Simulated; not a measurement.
# SrBr2C, a composed functional: a self-consistent calculation at fixed positions

Program: an electronic-structure code (development build), plane waves with its own PAW datasets. The cell is a known structure type with other elements put in, then strained and with its atoms displaced. It was generated, and needn't be a real material.

## Input

Lengths are in Å, energies in eV and positions fractional. Keys for the starting density, mixing and convergence are left out.

```yaml
crystal:
  lattice:
    - [2.559937, 4.238311, -0.045454]
    - [-2.464057, 4.182955, -0.057757]
    - [-2.480506, 1.300733, 6.414526]
  atoms:
    - { symbol: Sr, position: [0.494325, 0.002215, 0.49819] }
    - { symbol: Br, position: [0.086415, 0.83215, 0.245011] }
    - { symbol: Br, position: [0.912649, 0.16423, 0.753345] }
    - { symbol: C, position: [0.994095, 0.998198, 0.000168] }
kpoints:
  mp_grid: { grid: [4, 5, 3], shift: [0.0, 0.0, 0.0] }
magnetization:
  spin_polarized: false
scf:
  occupations: { method: fermi_dirac, width: 0.017 }
  lower_state_search: "off"
hamiltonian:
  pseudopotentials: { kind: paw }
  xc: { exchange: { b88: 0.55, rpw86: 0.45 }, correlation: pbe }
basis:
  ecutwfc: 420
```

## Result

- Free energy: -9425.0213 eV per cell, -2356.2553 eV per atom (its zero depends on the PAW datasets)
- Energy extrapolated to zero smearing: -9425.0208 eV per cell
- Valence electrons: 28
- k-points at the start of the run: 31
- Spin: not polarised

Electrons near each atom are the smooth valence density's integral over a sphere (radii in Å: Sr 1.40, Br 1.40, C 1.06). The spheres may overlap, only waves up to 11 Å⁻¹ are summed, and the values aren't ionic charges.

| Atom | Electrons |
|---|---|
| Sr 1 | 8.00 |
| Br 2 | 6.83 |
| Br 3 | 6.79 |
| C 4 | 4.73 |

Long-wave Fourier components of the smooth valence density, as its integral over the cell times exp(-iG·r), in electrons:

| h k l | d, Å | Re | Im |
|---|---|---|---|
| 0 0 1 | 6.436 | -4.11 | -0.09 |
| 1 0 0 | 4.243 | 4.46 | -0.07 |
| 0 1 1 | 4.156 | 4.56 | 0.18 |
| 1 1 0 | 4.133 | 4.54 | 0.13 |
| 1 0 -1 | 3.983 | 13.6 | 0.26 |
| 0 1 0 | 3.930 | 13.1 | 0.00 |
| 1 1 1 | 3.825 | 12.7 | 0.42 |
| 1 0 1 | 3.222 | 4.48 | 0.33 |
| 0 0 2 | 3.218 | 1.58 | 0.05 |
| 1 1 -1 | 3.211 | 4.78 | 0.18 |
| 0 1 2 | 3.173 | 4.72 | 0.00 |
| 1 0 -2 | 2.901 | -6.56 | 0.10 |
| 0 1 -1 | 2.889 | -6.61 | 0.11 |
| 1 1 2 | 2.812 | -6.30 | -0.17 |

This state isn't known to be the ground state.
